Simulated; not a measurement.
# Al2P2, PBE: a self-consistent calculation at fixed positions

Program: an electronic-structure code (development build), plane waves with its own PAW datasets. The cell is strained, with displaced atoms. It was generated, and needn't be a real material.

## Input

Lengths are in Å, energies in eV and positions fractional. Keys for the starting density, mixing and convergence are left out.

```yaml
crystal:
  lattice:
    - [-2.800847, -0.1455, 2.607887]
    - [2.823987, 0.031048, 2.631026]
    - [0.176548, 5.493706, -0.114451]
  atoms:
    - { symbol: Al, position: [0.99322, 0.994533, 0.988845] }
    - { symbol: Al, position: [0.520248, 0.546454, 0.493808] }
    - { symbol: P, position: [0.993206, 0.508982, 0.241025] }
    - { symbol: P, position: [0.481556, 0.978857, 0.731002] }
kpoints:
  mp_grid: { grid: [5, 5, 4], shift: [0.0, 0.0, 0.5] }
magnetization:
  spin_polarized: false
scf:
  occupations: { method: fermi_dirac }
  lower_state_search: "off"
hamiltonian:
  pseudopotentials: { kind: paw }
  xc: pbe
basis:
  ecutwfc: 420
```

## Result

- Free energy: -2588.3775 eV per cell, -647.0944 eV per atom (its zero depends on the PAW datasets)
- Energy extrapolated to zero smearing: -2588.3774 eV per cell
- Valence electrons: 16
- k-points at the start of the run: 50
- Spin: not polarised

Electrons near each atom are the smooth valence density's integral over a sphere (radii in Å: Al 1.40, P 1.39). The spheres may overlap, only waves up to 11 Å⁻¹ are summed, and the values aren't ionic charges.

| Atom | Electrons |
|---|---|
| Al 1 | 2.30 |
| Al 2 | 2.41 |
| P 3 | 4.77 |
| P 4 | 4.82 |

Long-wave Fourier components of the smooth valence density, as its integral over the cell times exp(-iG·r), in electrons:

| h k l | d, Å | Re | Im |
|---|---|---|---|
| 0 0 1 | 5.482 | -0.24 | 0.03 |
| 0 1 0 | 3.850 | 0.02 | 0.90 |
| 1 0 0 | 3.809 | 0.01 | -0.02 |
| 1 0 -1 | 3.244 | 1.38 | 4.33 |
| 0 1 1 | 3.168 | 0.66 | 4.09 |
| 0 1 -1 | 3.133 | 0.92 | -4.28 |
| 1 0 1 | 3.024 | 1.60 | -3.69 |
| 1 -1 0 | 2.808 | -2.46 | -0.01 |
| 0 0 2 | 2.741 | -2.28 | -0.44 |
| 1 1 0 | 2.618 | -2.03 | -0.32 |
| 1 -1 -1 | 2.567 | 0.28 | -0.07 |
| 1 -1 1 | 2.437 | -0.11 | -0.07 |
| 1 1 -1 | 2.403 | -0.20 | 0.09 |
| 1 1 1 | 2.324 | 0.29 | 0.11 |

This state isn't known to be the ground state.
